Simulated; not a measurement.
# V3Tl3Ce3, PBE +U: a self-consistent calculation at fixed positions

Program: an electronic-structure code (development build), plane waves with its own PAW datasets. The cell is a known structure type with other elements put in, at an estimated volume. It was generated, and needn't be a real material.

## Input

Lengths are in Å, energies in eV and positions fractional. Keys for the starting density, mixing and convergence are left out.

```yaml
crystal:
  lattice:
    - [7.88541571, 0.0, 0.0]
    - [-3.94270735, 6.82897062, 0.0]
    - [0.0, 0.0, 3.98595697]
  atoms:
    - { symbol: V, position: [0.0, 0.0, 0.5], spin: 2.0 }
    - { symbol: Tl, position: [0.245, 0.0, 0.0] }
    - { symbol: Tl, position: [0.755, 0.755, 0.0] }
    - { symbol: Tl, position: [0.0, 0.245, 0.0] }
    - { symbol: V, position: [0.3333, 0.6667, 0.0], spin: -2.0 }
    - { symbol: V, position: [0.6667, 0.3333, 0.0], spin: 2.0 }
    - { symbol: Ce, position: [0.585, 0.0, 0.5], spin: -1.0 }
    - { symbol: Ce, position: [0.415, 0.415, 0.5], spin: 1.0 }
    - { symbol: Ce, position: [0.0, 0.585, 0.5], spin: -1.0 }
kpoints:
  mp_grid: { grid: [3, 3, 5], shift: [0.0, 0.0, 0.5] }
magnetization:
  spin_polarized: true
scf:
  occupations: { method: gaussian, width: 0.0114 }
hamiltonian:
  pseudopotentials: { kind: paw }
  xc: pbe
  hubbard:
    projectors: atomic
    sites:
      - { species: Ce, l: f, u_eff: 6.96 }
      - { species: V, l: d, u_eff: 3.19 }
basis:
  ecutwfc: 420
```

## Result

- Free energy: -62785.1555 eV per cell, -6976.1284 eV per atom (its zero depends on the PAW datasets)
- Energy extrapolated to zero smearing: -62785.1553 eV per cell
- Valence electrons: 114
- k-points at the start of the run: 15
- Spin: collinear
- Total spin moment of the cell: about 3.2 μB

Electrons near each atom are the smooth valence density's integral over a sphere (radii in Å: V 1.40, Tl 1.40, Ce 1.40). The spheres may overlap, only waves up to 11 Å⁻¹ are summed, and the values aren't ionic charges. The spin moments are the program's own, from other spheres that don't overlap.

| Atom | Electrons | Spin moment, μB |
|---|---|---|
| V 1 | 12.20 | 3.10 |
| Tl 2 | 11.48 | 0.03 |
| Tl 3 | 11.48 | 0.03 |
| Tl 4 | 11.48 | 0.03 |
| V 5 | 12.07 | -3.32 |
| V 6 | 12.07 | 3.35 |
| Ce 7 | 9.38 | -0.95 |
| Ce 8 | 9.38 | 1.05 |
| Ce 9 | 9.38 | -0.95 |

Long-wave Fourier components of the smooth valence density, as its integral over the cell times exp(-iG·r), in electrons:

| h k l | d, Å | Re | Im |
|---|---|---|---|
| 0 1 0 | 6.829 | 5.05 | -0.01 |
| 1 0 0 | 6.829 | 5.05 | 0.01 |
| 1 -1 0 | 6.829 | 5.03 | -0.01 |
| 0 0 1 | 3.986 | 16.5 | 0.00 |
| 1 1 0 | 3.943 | 13.2 | -4.57 |
| 1 -2 0 | 3.943 | 13.2 | -4.57 |
| 2 -1 0 | 3.943 | 13.2 | 4.56 |
| 0 1 1 | 3.442 | -5.97 | 0.01 |
| 0 1 -1 | 3.442 | -5.97 | 0.01 |
| 1 0 1 | 3.442 | -5.98 | -0.01 |
| 1 0 -1 | 3.442 | -5.98 | -0.01 |
| 1 -1 1 | 3.442 | -5.99 | 0.01 |
| 1 -1 -1 | 3.442 | -5.99 | 0.01 |
| 0 2 0 | 3.414 | 3.05 | 0.00 |

This state isn't known to be the ground state. An open f shell has many self-consistent states, and a run often ends in a higher one.
